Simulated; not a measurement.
# Rb3Au3Sb2, a composed functional: a self-consistent calculation at fixed positions

Program: an electronic-structure code (development build), plane waves with its own PAW datasets. The cell is disordered. It was generated, and needn't be a real material.

## Input

Lengths are in Å, energies in eV and positions fractional. Keys for the starting density, mixing and convergence are left out.

```yaml
crystal:
  lattice:
    - [5.683013, -0.149567, -0.831866]
    - [0.139104, 6.352312, 0.31586]
    - [-0.177449, -0.154397, 7.882333]
  atoms:
    - { symbol: Rb, position: [0.106779, 0.637921, 0.391514] }
    - { symbol: Rb, position: [0.624531, 0.071928, 0.353561] }
    - { symbol: Rb, position: [0.923251, 0.35617, 0.930027] }
    - { symbol: Au, position: [0.881775, 0.83093, 0.723992] }
    - { symbol: Au, position: [0.210513, 0.898037, 0.03201] }
    - { symbol: Au, position: [0.555616, 0.561453, 0.173446] }
    - { symbol: Sb, position: [0.432832, 0.675538, 0.790669] }
    - { symbol: Sb, position: [0.161244, 0.161644, 0.600048] }
kpoints:
  mp_grid: { grid: [3, 3, 3], shift: [0.0, 0.5, 0.0] }
magnetization:
  spin_polarized: false
scf:
  occupations: { method: methfessel_paxton, width: 0.081 }
  lower_state_search: "off"
hamiltonian:
  pseudopotentials: { kind: paw }
  xc: { exchange: { rpw86: 0.48, b88: 0.52 }, correlation: lda }
basis:
  ecutwfc: 420
```

## Result

- Free energy: -63064.3496 eV per cell, -7883.0437 eV per atom (its zero depends on the PAW datasets)
- Energy extrapolated to zero smearing: -63064.3489 eV per cell
- Valence electrons: 114
- k-points at the start of the run: 14
- Spin: not polarised

Electrons near each atom are the smooth valence density's integral over a sphere (radii in Å: Rb 1.40, Au 1.40, Sb 1.40). The spheres may overlap, only waves up to 11 Å⁻¹ are summed, and the values aren't ionic charges.

| Atom | Electrons |
|---|---|
| Rb 1 | 7.51 |
| Rb 2 | 7.49 |
| Rb 3 | 7.49 |
| Au 4 | 17.80 |
| Au 5 | 17.81 |
| Au 6 | 17.80 |
| Sb 7 | 12.96 |
| Sb 8 | 13.07 |

Long-wave Fourier components of the smooth valence density, as its integral over the cell times exp(-iG·r), in electrons:

| h k l | d, Å | Re | Im |
|---|---|---|---|
| 0 0 1 | 7.773 | 11.2 | 11.7 |
| 0 1 0 | 6.359 | 4.56 | 28.5 |
| 1 0 0 | 5.665 | 2.53 | -11.3 |
| 0 1 1 | 4.991 | -13.8 | 27.1 |
| 1 0 -1 | 4.990 | -10.7 | -24.2 |
| 0 1 -1 | 4.855 | 1.70 | 1.20 |
| 1 0 1 | 4.254 | -6.81 | 14.7 |
| 1 -1 0 | 4.244 | 18.5 | -3.63 |
| 1 1 0 | 4.216 | 19.4 | -16.4 |
| 1 -1 -1 | 3.972 | 1.78 | -21.7 |
| 0 0 2 | 3.886 | -11.4 | -12.0 |
| 1 1 -1 | 3.881 | 24.4 | -12.9 |
| 1 1 1 | 3.553 | 19.1 | -28.2 |
| 1 -1 1 | 3.519 | -14.3 | 5.82 |

This state isn't known to be the ground state.
